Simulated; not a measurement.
# Ge6K3, a composed functional: a self-consistent calculation at fixed positions

Program: an electronic-structure code (development build), plane waves with its own PAW datasets. The cell is a known structure type with other elements put in, at an estimated volume. It was generated, and needn't be a real material.

## Input

Lengths are in Å, energies in eV and positions fractional. Keys for the starting density, mixing and convergence are left out.

```yaml
crystal:
  lattice:
    - [0.0, 3.968216, 0.0]
    - [9.843198, -1.984108, 0.0]
    - [0.040517, 0.0, -5.275691]
  atoms:
    - { symbol: Ge, position: [0.4557, 0.9114, 0.2225] }
    - { symbol: Ge, position: [0.5443, 0.0886, 0.7775] }
    - { symbol: Ge, position: [0.8788, 0.7576, 0.7139] }
    - { symbol: Ge, position: [0.1212, 0.2424, 0.2861] }
    - { symbol: Ge, position: [0.7806, 0.5612, 0.2402] }
    - { symbol: Ge, position: [0.2194, 0.4388, 0.7598] }
    - { symbol: K, position: [0.3405, 0.681, 0.9979] }
    - { symbol: K, position: [0.6595, 0.319, 0.0021] }
    - { symbol: K, position: [0.0, 0.0, 0.5] }
kpoints:
  mp_grid: { grid: [5, 2, 4], shift: [0.5, 0.5, 0.5] }
magnetization:
  spin_polarized: false
scf:
  occupations: { method: fermi_dirac, width: 0.104 }
  lower_state_search: "off"
hamiltonian:
  pseudopotentials: { kind: paw }
  xc: { exchange: { pbe: 0.31, rpw86: 0.69 }, correlation: pbe }
basis:
  ecutwfc: 420
```

## Result

- Free energy: -30534.7757 eV per cell, -3392.7529 eV per atom (its zero depends on the PAW datasets)
- Energy extrapolated to zero smearing: -30534.6247 eV per cell
- Valence electrons: 111
- k-points at the start of the run: 20
- Spin: not polarised

Electrons near each atom are the smooth valence density's integral over a sphere (radii in Å: Ge 1.40, K 1.40). The spheres may overlap, only waves up to 11 Å⁻¹ are summed, and the values aren't ionic charges.

| Atom | Electrons |
|---|---|
| Ge 1 | 12.71 |
| Ge 2 | 12.71 |
| Ge 3 | 12.69 |
| Ge 4 | 12.69 |
| Ge 5 | 12.64 |
| Ge 6 | 12.64 |
| K 7 | 8.40 |
| K 8 | 8.40 |
| K 9 | 8.41 |

Long-wave Fourier components of the smooth valence density, as its integral over the cell times exp(-iG·r), in electrons:

| h k l | d, Å | Re | Im |
|---|---|---|---|
| 0 1 0 | 9.843 | 0.53 | 0.00 |
| 0 0 1 | 5.276 | 7.37 | 0.00 |
| 0 2 0 | 4.921 | 1.90 | 0.00 |
| 0 1 1 | 4.665 | -12.6 | 0.00 |
| 0 1 -1 | 4.635 | -8.64 | 0.00 |
| 1 0 0 | 3.890 | -1.50 | 0.00 |
| 1 -1 0 | 3.890 | -1.50 | 0.00 |
| 0 2 1 | 3.613 | -3.83 | 0.00 |
| 0 2 -1 | 3.585 | -8.18 | 0.00 |
| 1 1 0 | 3.396 | -22.0 | 0.00 |
| 1 -2 0 | 3.396 | -22.0 | 0.00 |
| 0 3 0 | 3.281 | 2.67 | 0.00 |
| 1 0 1 | 3.133 | -16.1 | 0.00 |
| 1 -1 -1 | 3.133 | -16.1 | 0.00 |

This state isn't known to be the ground state.
